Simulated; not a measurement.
# LaHg2, r2SCAN with spin-orbit coupling: a self-consistent calculation at fixed positions

Program: an electronic-structure code (development build), plane waves with its own PAW datasets. The cell is a known structure type with other elements put in, at an estimated volume. It was generated, and needn't be a real material.

## Input

Lengths are in Å, energies in eV and positions fractional. Keys for the starting density, mixing and convergence are left out.

```yaml
crystal:
  lattice:
    - [5.043372, 0.0, 0.0]
    - [-2.521686, 4.367691, 0.0]
    - [0.0, 0.0, 3.612614]
  atoms:
    - { symbol: La, position: [0.0, 0.0, 0.0] }
    - { symbol: Hg, position: [0.3333, 0.6667, 0.5] }
    - { symbol: Hg, position: [0.6666, 0.3333, 0.5] }
kpoints:
  mp_grid: { grid: [4, 4, 5], shift: [0.0, 0.0, 0.0] }
magnetization:
  noncollinear: true
  spin_orbit: true
scf:
  occupations: { method: fermi_dirac }
hamiltonian:
  pseudopotentials: { kind: paw_fr }
  xc: r2scan
basis:
  ecutwfc: 500
```

## Result

- Free energy: -33858.5106 eV per cell, -11286.1702 eV per atom (its zero depends on the PAW datasets)
- Energy extrapolated to zero smearing: -33858.4816 eV per cell
- Valence electrons: 51
- k-points at the start of the run: 21
- Spin: spinor wavefunctions, with every site's spin moment under 0.01 μB

Electrons near each atom are the smooth valence density's integral over a sphere (radii in Å: La 1.40, Hg 1.40). The spheres may overlap, only waves up to 11 Å⁻¹ are summed, and the values aren't ionic charges.

| Atom | Electrons |
|---|---|
| La 1 | 8.15 |
| Hg 2 | 18.68 |
| Hg 3 | 18.68 |

Long-wave Fourier components of the smooth valence density, as its integral over the cell times exp(-iG·r), in electrons:

| h k l | d, Å | Re | Im |
|---|---|---|---|
| 0 1 0 | 4.368 | -9.41 | 0.00 |
| 1 0 0 | 4.368 | -9.41 | -0.01 |
| 1 -1 0 | 4.368 | -9.41 | -0.01 |
| 0 0 1 | 3.613 | -23.5 | 0.00 |
| 0 1 1 | 2.784 | 15.1 | 0.00 |
| 0 1 -1 | 2.784 | 15.1 | 0.00 |
| 1 0 1 | 2.784 | 15.1 | 0.00 |
| 1 0 -1 | 2.784 | 15.1 | 0.00 |
| 1 -1 1 | 2.784 | 15.1 | 0.00 |
| 1 -1 -1 | 2.784 | 15.1 | 0.00 |
| 1 1 0 | 2.522 | 23.8 | 0.01 |
| 1 -2 0 | 2.522 | 23.8 | 0.01 |
| 2 -1 0 | 2.522 | 23.8 | 0.01 |
| 0 2 0 | 2.184 | -6.85 | 0.00 |

This state isn't known to be the ground state.
